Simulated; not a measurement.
# Ag2Cd4Ga2S8, r2SCAN: a self-consistent calculation at fixed positions

Program: an electronic-structure code (development build), plane waves with its own PAW datasets. The cell is a known structure type with other elements put in, at an estimated volume, with no exact symmetry. It was generated, and needn't be a real material.

## Input

Lengths are in Å, energies in eV and positions fractional. Keys for the starting density, mixing and convergence are left out.

```yaml
crystal:
  lattice:
    - [7.90259097, -0.0119377, 0.05699259]
    - [-0.01017778, 7.01490023, -0.09873685]
    - [0.04622288, -0.09392707, 6.5238266]
  atoms:
    - { symbol: Ag, position: [0.983452, 0.346821, 0.521319] }
    - { symbol: Ag, position: [0.506469, 0.666305, 0.000975] }
    - { symbol: Cd, position: [0.247806, 0.826678, 0.51398] }
    - { symbol: Cd, position: [0.242547, 0.170392, 0.018203] }
    - { symbol: Cd, position: [0.751877, 0.813836, 0.504113] }
    - { symbol: Cd, position: [0.757701, 0.178661, 0.001865] }
    - { symbol: Ga, position: [0.502599, 0.326067, 0.519939] }
    - { symbol: Ga, position: [0.000811, 0.683271, 0.014912] }
    - { symbol: S, position: [0.279122, 0.165197, 0.399958] }
    - { symbol: S, position: [0.224696, 0.823737, 0.893338] }
    - { symbol: S, position: [0.739583, 0.150766, 0.408198] }
    - { symbol: S, position: [0.750156, 0.832327, 0.896305] }
    - { symbol: S, position: [0.997884, 0.67801, 0.362309] }
    - { symbol: S, position: [0.499339, 0.315425, 0.872767] }
    - { symbol: S, position: [0.51668, 0.642542, 0.396602] }
    - { symbol: S, position: [0.998496, 0.35287, 0.899199] }
kpoints:
  mp_grid: { grid: [3, 3, 3], shift: [0.0, 0.5, 0.5] }
magnetization:
  spin_polarized: false
scf:
  occupations: { method: fermi_dirac }
  lower_state_search: "off"
hamiltonian:
  pseudopotentials: { kind: paw }
  xc: r2scan
basis:
  ecutwfc: 500
```

## Result

- Free energy: -63118.1389 eV per cell, -3944.8837 eV per atom (its zero depends on the PAW datasets)
- Energy extrapolated to zero smearing: -63118.1389 eV per cell
- Valence electrons: 192
- k-points at the start of the run: 14
- Spin: not polarised

Electrons near each atom are the smooth valence density's integral over a sphere (radii in Å: Ag 1.40, Cd 1.40, Ga 1.40, S 1.32). The spheres may overlap, only waves up to 11 Å⁻¹ are summed, and the values aren't ionic charges.

| Atom | Electrons |
|---|---|
| Ag 1 | 18.07 |
| Ag 2 | 18.11 |
| Cd 3 | 18.78 |
| Cd 4 | 18.80 |
| Cd 5 | 18.98 |
| Cd 6 | 18.84 |
| Ga 7 | 12.20 |
| Ga 8 | 12.25 |
| S 9 | 5.43 |
| S 10 | 5.49 |
| S 11 | 5.42 |
| S 12 | 5.46 |
| S 13 | 5.55 |
| S 14 | 5.48 |
| S 15 | 5.46 |
| S 16 | 5.49 |

Long-wave Fourier components of the smooth valence density, as the integral over the cell of the density times exp(-iG·r), in electrons:

| h k l | d, Å | Re | Im |
|---|---|---|---|
| 1 0 0 | 7.902 | 1.69 | 3.56 |
| 0 1 0 | 7.013 | 3.13 | 1.84 |
| 0 0 1 | 6.521 | 0.07 | 2.52 |
| 1 -1 0 | 5.252 | -0.25 | 2.72 |
| 1 1 0 | 5.238 | 0.37 | -8.91 |
| 1 0 1 | 5.065 | -7.21 | -2.09 |
| 1 0 -1 | 4.995 | -5.71 | -1.27 |
| 0 1 -1 | 4.845 | 0.37 | -10.9 |
| 0 1 1 | 4.709 | 3.44 | -13.6 |
| 1 -1 1 | 4.153 | 5.43 | 0.39 |
| 1 1 -1 | 4.108 | 5.06 | -4.00 |
| 1 1 1 | 4.061 | 7.20 | 1.69 |
| 1 -1 -1 | 4.030 | 8.90 | 6.59 |
| 2 0 0 | 3.951 | -12.1 | 0.50 |

This state isn't known to be the ground state.
